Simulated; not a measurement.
# Ge2LuMn2, a composed functional: a self-consistent calculation at fixed positions

Program: an electronic-structure code (development build), plane waves with its own PAW datasets. The cell is a known structure type with other elements put in, then strained and with its atoms displaced. It was generated, and needn't be a real material.

## Input

Lengths are in Å, energies in eV and positions fractional. Keys for the starting density, mixing and convergence are left out.

```yaml
crystal:
  lattice:
    - [-0.010145, 4.275492, -0.110705]
    - [4.088546, -0.010145, -0.113071]
    - [2.171117, 2.26183, -5.192321]
  atoms:
    - { symbol: Ge, position: [0.356784, 0.370245, 0.248056] }
    - { symbol: Ge, position: [0.551084, 0.538092, 0.83422] }
    - { symbol: Lu, position: [0.033452, 0.017322, 0.986573] }
    - { symbol: Mn, position: [0.701735, 0.235057, 0.531453] }
    - { symbol: Mn, position: [0.262585, 0.740202, 0.556696] }
kpoints:
  mp_grid: { grid: [5, 5, 4], shift: [0.0, 0.0, 0.0] }
magnetization:
  spin_polarized: false
scf:
  occupations: { method: fermi_dirac }
  lower_state_search: "off"
hamiltonian:
  pseudopotentials: { kind: paw }
  xc: { exchange: slater, correlation: pbe }
basis:
  ecutwfc: 420
```

## Result

- Free energy: -30399.3968 eV per cell, -6079.8794 eV per atom (its zero depends on the PAW datasets)
- Energy extrapolated to zero smearing: -30399.2603 eV per cell
- Valence electrons: 83
- k-points at the start of the run: 51
- Spin: not polarised

Electrons near each atom are the smooth valence density's integral over a sphere (radii in Å: Ge 1.40, Lu 1.40, Mn 1.40). The spheres may overlap, only waves up to 11 Å⁻¹ are summed, and the values aren't ionic charges.

| Atom | Electrons |
|---|---|
| Ge 1 | 13.36 |
| Ge 2 | 13.53 |
| Lu 3 | 22.88 |
| Mn 4 | 14.46 |
| Mn 5 | 14.46 |

Long-wave Fourier components of the smooth valence density, as its integral over the cell times exp(-iG·r), in electrons:

| h k l | d, Å | Re | Im |
|---|---|---|---|
| 0 0 1 | 5.070 | 2.51 | 7.31 |
| 1 0 1 | 4.011 | 8.84 | -4.10 |
| 1 0 0 | 3.866 | -2.69 | -9.74 |
| 0 1 1 | 3.861 | 1.53 | -0.50 |
| 0 1 0 | 3.720 | 1.53 | -7.36 |
| 1 -1 0 | 2.962 | 15.8 | -2.41 |
| 1 1 1 | 2.942 | 14.8 | 3.70 |
| 1 0 2 | 2.719 | 17.3 | 0.56 |
| 0 1 2 | 2.675 | 27.3 | -2.53 |
| 1 1 2 | 2.631 | 33.9 | -8.59 |
| 1 0 -1 | 2.586 | 21.8 | -0.66 |
| 1 -1 -1 | 2.561 | 35.9 | 3.66 |
| 1 -1 1 | 2.554 | 38.6 | -6.10 |
| 0 1 -1 | 2.538 | 19.8 | -0.27 |

This state isn't known to be the ground state.
